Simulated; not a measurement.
# Co2ScSn, PBE with spin-orbit coupling: a self-consistent calculation at fixed positions

Program: an electronic-structure code (development build), plane waves with its own PAW datasets. The cell is strained, with displaced atoms. It was generated, and needn't be a real material.

## Input

Lengths are in Å, energies in eV and positions fractional. Keys for the starting density, mixing and convergence are left out.

```yaml
crystal:
  lattice:
    - [0.126354, 3.177568, 3.112676]
    - [3.12103, 0.057317, 3.181712]
    - [3.015339, 3.140914, 0.163008]
  atoms:
    - { symbol: Co, position: [0.238499, 0.24479, 0.266597] }
    - { symbol: Co, position: [0.729038, 0.764029, 0.76326] }
    - { symbol: Sc, position: [0.519904, 0.490073, 0.491992] }
    - { symbol: Sn, position: [0.008878, 0.003739, 0.989849] }
kpoints:
  mp_grid: { grid: [5, 5, 5], shift: [0.0, 0.0, 0.5] }
magnetization:
  noncollinear: true
  spin_orbit: true
scf:
  occupations: { method: fermi_dirac, width: 0.019 }
hamiltonian:
  pseudopotentials: { kind: paw_fr }
  xc: pbe
basis:
  ecutwfc: 420
```

## Result

- Free energy: -18416.1679 eV per cell, -4604.0420 eV per atom (its zero depends on the PAW datasets)
- Energy extrapolated to zero smearing: -18416.1639 eV per cell
- Valence electrons: 59
- k-points at the start of the run: 63
- Spin: spinor wavefunctions, with every site's spin moment under 0.01 μB

Electrons near each atom are the smooth valence density's integral over a sphere (radii in Å: Co 1.39, Sc 1.40, Sn 1.40). The spheres may overlap, only waves up to 11 Å⁻¹ are summed, and the values aren't ionic charges.

| Atom | Electrons |
|---|---|
| Co 1 | 16.87 |
| Co 2 | 16.86 |
| Sc 3 | 9.94 |
| Sn 4 | 12.60 |

Long-wave Fourier components of the smooth valence density, as the integral over the cell of the density times exp(-iG·r), in electrons:

| h k l | d, Å | Re | Im |
|---|---|---|---|
| 1 1 1 | 3.674 | 1.53 | -0.04 |
| 0 1 0 | 3.586 | 3.74 | -0.73 |
| 1 0 0 | 3.473 | 1.25 | 0.31 |
| 0 0 1 | 3.420 | 1.70 | 0.24 |
| 1 0 1 | 3.130 | -10.8 | -0.64 |
| 1 1 0 | 3.058 | -10.7 | -2.99 |
| 0 1 1 | 2.998 | -10.6 | 4.15 |
| 1 2 1 | 2.228 | 31.5 | -0.98 |
| 2 1 1 | 2.221 | 31.3 | 0.67 |
| 1 1 2 | 2.171 | 30.6 | -1.87 |
| 1 -1 0 | 2.160 | 30.3 | 1.62 |
| 0 1 -1 | 2.155 | 30.4 | 0.90 |
| 1 0 -1 | 2.064 | 28.8 | 2.46 |
| 2 1 2 | 1.908 | 0.70 | 0.30 |

A later search on this cell and these settings reached a state 25 meV per atom lower, so the state above isn't the ground state.
